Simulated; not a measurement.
# N2AgCr, Hartree-Fock: a self-consistent calculation at fixed positions

Program: an electronic-structure code (development build), plane waves with its own PAW datasets. The cell is a known structure type with other elements put in, at an estimated volume. It was generated, and needn't be a real material.

## Input

Lengths are in Å, energies in eV and positions fractional. Keys for the starting density, mixing and convergence are left out.

```yaml
crystal:
  lattice:
    - [1.47025946, 2.5465637, 0.0]
    - [-1.47025946, 2.5465637, 0.0]
    - [0.0, -1.69770551, 6.07201306]
  atoms:
    - { symbol: "N", position: [0.125, 0.125, 0.375], spin: 0.0 }
    - { symbol: "N", position: [0.875, 0.875, 0.625], spin: 0.0 }
    - { symbol: Ag, position: [0.0, 0.0, 0.0], spin: 0.0 }
    - { symbol: Cr, position: [0.5, 0.5, 0.5], spin: 3.0 }
kpoints:
  mp_grid: { grid: [7, 7, 3], shift: [0, 0, 0] }
magnetization:
  spin_polarized: true
scf:
  occupations: { method: fermi_dirac }
hamiltonian:
  pseudopotentials: { kind: paw }
  xc: hf
basis:
  ecutwfc: 420
```

## Result

- Free energy: -11631.4712 eV per cell, -2907.8678 eV per atom (its zero depends on the PAW datasets)
- Energy extrapolated to zero smearing: -11631.4704 eV per cell
- Valence electrons: 43
- k-points at the start of the run: 44
- Spin: collinear
- Total spin moment of the cell: about 1.0 μB

Electrons near each atom are the smooth valence density's integral over a sphere (radii in Å: N 1.02, Ag 1.40, Cr 1.40). The spheres may overlap, only waves up to 11 Å⁻¹ are summed, and the values aren't ionic charges. The spin moments are the program's own, from other spheres that don't overlap.

| Atom | Electrons | Spin moment, μB |
|---|---|---|
| N 1 | 5.11 | -0.91 |
| N 2 | 5.11 | -0.91 |
| Ag 3 | 18.05 | 0.00 |
| Cr 4 | 15.56 | 2.42 |

Long-wave Fourier components of the smooth valence density, as its integral over the cell times exp(-iG·r), in electrons:

| h k l | d, Å | Re | Im |
|---|---|---|---|
| 0 0 1 | 6.072 | -2.02 | 0.00 |
| 0 0 2 | 3.036 | 22.1 | 0.00 |
| 0 1 0 | 2.522 | 6.92 | 0.00 |
| 1 0 0 | 2.522 | 6.92 | 0.00 |
| 1 1 -1 | 2.522 | 6.92 | 0.00 |
| 0 1 -1 | 2.453 | 18.8 | 0.00 |
| 1 1 0 | 2.453 | 18.8 | 0.00 |
| 1 0 -1 | 2.453 | 18.8 | 0.00 |
| 0 1 1 | 2.223 | 12.1 | 0.00 |
| 1 0 1 | 2.223 | 12.1 | 0.00 |
| 1 1 -2 | 2.223 | 12.1 | 0.00 |
| 0 1 -2 | 2.087 | -1.07 | 0.00 |
| 1 0 -2 | 2.087 | -1.07 | 0.00 |
| 1 1 1 | 2.087 | -1.08 | 0.00 |

A later search on this cell and these settings reached a lower state, so the state above isn't the ground state. A hybrid can settle in a wrong state on a partly filled d or f shell, so these values are doubtful.
